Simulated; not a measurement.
# Zn2Fe4O8, PBE +U: a self-consistent calculation at fixed positions

Program: an electronic-structure code (development build), plane waves with its own PAW datasets. The cell matches entry 9012441 of the Crystallography Open Database, at 1.034 times its volume per atom.

## Input

Lengths are in Å, energies in eV and positions fractional. Keys for the starting density, mixing and convergence are left out.

```yaml
crystal:
  lattice:
    - [0.0, 4.25455119, 4.25455119]
    - [4.25455119, 0.0, 4.25455119]
    - [4.25455119, 4.25455119, 0.0]
  atoms:
    - { symbol: Zn, position: [0.0, 0.0, 0.0], spin: 0.0 }
    - { symbol: Zn, position: [0.25, 0.25, 0.25], spin: 0.0 }
    - { symbol: Fe, position: [0.625, 0.625, 0.625], spin: 4.0 }
    - { symbol: Fe, position: [0.125, 0.625, 0.625], spin: 4.0 }
    - { symbol: Fe, position: [0.625, 0.625, 0.125], spin: -4.0 }
    - { symbol: Fe, position: [0.625, 0.125, 0.625], spin: -4.0 }
    - { symbol: O, position: [0.38, 0.38, 0.38], spin: 0.0 }
    - { symbol: O, position: [0.39, 0.87, 0.87], spin: 0.0 }
    - { symbol: O, position: [0.38, 0.38, 0.86], spin: 0.0 }
    - { symbol: O, position: [0.87, 0.39, 0.87], spin: 0.0 }
    - { symbol: O, position: [0.86, 0.38, 0.38], spin: 0.0 }
    - { symbol: O, position: [0.87, 0.87, 0.87], spin: 0.0 }
    - { symbol: O, position: [0.38, 0.86, 0.38], spin: 0.0 }
    - { symbol: O, position: [0.87, 0.87, 0.39], spin: 0.0 }
kpoints:
  mp_grid: { grid: [4, 4, 4], shift: [0.0, 0.0, 0.0] }
magnetization:
  spin_polarized: true
scf:
  occupations: { method: gaussian, width: 0.0489 }
hamiltonian:
  pseudopotentials: { kind: paw }
  xc: pbe
  hubbard:
    projectors: all-electron-ortho-atomic
    sites: [{ species: Fe, l: d, u_eff: 3.93 }]
basis:
  ecutwfc: 420
```

## Result

- Free energy: -29090.7497 eV per cell, -2077.9107 eV per atom (its zero depends on the PAW datasets)
- Energy extrapolated to zero smearing: -29090.7497 eV per cell
- Valence electrons: 136
- k-points at the start of the run: 18
- Spin: collinear
- Total spin moment of the cell: about 0.0 μB

Electrons near each atom are the smooth valence density's integral over a sphere (radii in Å: Zn 1.40, Fe 1.40, O 0.95). The spheres may overlap, only waves up to 11 Å⁻¹ are summed, and the values aren't ionic charges. The spin moments are the program's own, from other spheres that don't overlap.

| Atom | Electrons | Spin moment, μB |
|---|---|---|
| Zn 1 | 12.10 | 0.00 |
| Zn 2 | 12.10 | 0.00 |
| Fe 3 | 15.45 | 3.95 |
| Fe 4 | 15.45 | 3.95 |
| Fe 5 | 15.45 | -3.95 |
| Fe 6 | 15.45 | -3.95 |
| O 7 | 5.70 | -0.10 |
| O 8 | 5.70 | -0.10 |
| O 9 | 5.70 | 0.10 |
| O 10 | 5.70 | 0.10 |
| O 11 | 5.70 | -0.10 |
| O 12 | 5.70 | -0.10 |
| O 13 | 5.70 | 0.10 |
| O 14 | 5.70 | 0.10 |

Long-wave Fourier components of the smooth valence density, as its integral over the cell times exp(-iG·r), in electrons:

| h k l | d, Å | Re | Im |
|---|---|---|---|
| 0 0 1 | 4.913 | -10.5 | 10.5 |
| 0 1 0 | 4.913 | -10.5 | 10.5 |
| 1 0 0 | 4.913 | -10.5 | 10.5 |
| 1 1 1 | 4.913 | -10.5 | -10.5 |
| 0 1 -1 | 3.008 | 16.9 | 0.00 |
| 1 0 -1 | 3.008 | 16.9 | 0.00 |
| 1 1 2 | 3.008 | 16.9 | 0.00 |
| 1 2 1 | 3.008 | 16.9 | 0.00 |
| 1 -1 0 | 3.008 | 16.9 | 0.00 |
| 2 1 1 | 3.008 | 16.9 | 0.00 |
| 0 1 2 | 2.566 | 21.7 | 21.7 |
| 0 2 1 | 2.566 | 21.7 | 21.7 |
| 1 0 2 | 2.566 | 21.7 | 21.7 |
| 1 1 -1 | 2.566 | 21.7 | -21.7 |

This state isn't known to be the ground state.
